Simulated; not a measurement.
# Eu2TlSe6, a composed functional: a self-consistent calculation at fixed positions

Program: an electronic-structure code (development build), plane waves with its own PAW datasets. The cell is a known structure type with other elements put in, at an estimated volume. It was generated, and needn't be a real material.

## Input

Lengths are in Å, energies in eV and positions fractional. Keys for the starting density, mixing and convergence are left out.

```yaml
crystal:
  lattice:
    - [0.0, 5.763993, 0.0]
    - [4.192609, 0.0, 0.0]
    - [2.096304, 2.881997, -11.235448]
  atoms:
    - { symbol: Eu, position: [0.32106, 0.82106, 0.35788] }
    - { symbol: Eu, position: [0.67894, 0.17894, 0.64212] }
    - { symbol: Tl, position: [0.0, 0.0, 0.0] }
    - { symbol: Se, position: [0.22596, 0.22596, 0.54808] }
    - { symbol: Se, position: [0.77404, 0.77404, 0.45192] }
    - { symbol: Se, position: [0.63949, 0.39599, 0.20802] }
    - { symbol: Se, position: [0.15249, 0.39599, 0.20802] }
    - { symbol: Se, position: [0.36051, 0.60401, 0.79198] }
    - { symbol: Se, position: [0.84751, 0.60401, 0.79198] }
kpoints:
  mp_grid: { grid: [3, 5, 2], shift: [0.0, 0.5, 0.0] }
magnetization:
  spin_polarized: false
scf:
  occupations: { method: fermi_dirac }
  lower_state_search: "off"
hamiltonian:
  pseudopotentials: { kind: paw }
  xc: { exchange: pbe, correlation: vwn5 }
basis:
  ecutwfc: 420
```

## Result

- Free energy: -62263.6807 eV per cell, -6918.1867 eV per atom (its zero depends on the PAW datasets)
- Energy extrapolated to zero smearing: -62263.2138 eV per cell
- Valence electrons: 143
- k-points at the start of the run: 16
- Spin: not polarised

Electrons near each atom are the smooth valence density's integral over a sphere (radii in Å: Eu 1.40, Tl 1.40, Se 1.40). The spheres may overlap, only waves up to 11 Å⁻¹ are summed, and the values aren't ionic charges.

| Atom | Electrons |
|---|---|
| Eu 1 | 14.67 |
| Eu 2 | 14.67 |
| Tl 3 | 11.12 |
| Se 4 | 15.01 |
| Se 5 | 15.01 |
| Se 6 | 14.85 |
| Se 7 | 14.85 |
| Se 8 | 14.85 |
| Se 9 | 14.85 |

Long-wave Fourier components of the smooth valence density, as its integral over the cell times exp(-iG·r), in electrons:

| h k l | d, Å | Re | Im |
|---|---|---|---|
| 0 0 1 | 11.235 | -21.4 | 0.00 |
| 0 0 2 | 5.618 | -20.9 | 0.00 |
| 1 0 0 | 5.583 | 0.92 | 0.00 |
| 1 0 1 | 5.583 | 0.92 | 0.00 |
| 1 0 2 | 4.568 | 23.4 | 0.00 |
| 1 0 -1 | 4.568 | 23.4 | 0.00 |
| 0 1 0 | 4.122 | -17.4 | 0.00 |
| 0 1 1 | 4.122 | -17.4 | 0.00 |
| 0 0 3 | 3.745 | -21.4 | 0.00 |
| 0 1 -1 | 3.659 | -5.79 | 0.00 |
| 0 1 2 | 3.659 | -5.79 | 0.00 |
| 1 0 3 | 3.544 | 9.28 | 0.00 |
| 1 0 -2 | 3.544 | 9.28 | 0.00 |
| 1 -1 0 | 3.390 | 12.2 | 0.00 |

This state isn't known to be the ground state.
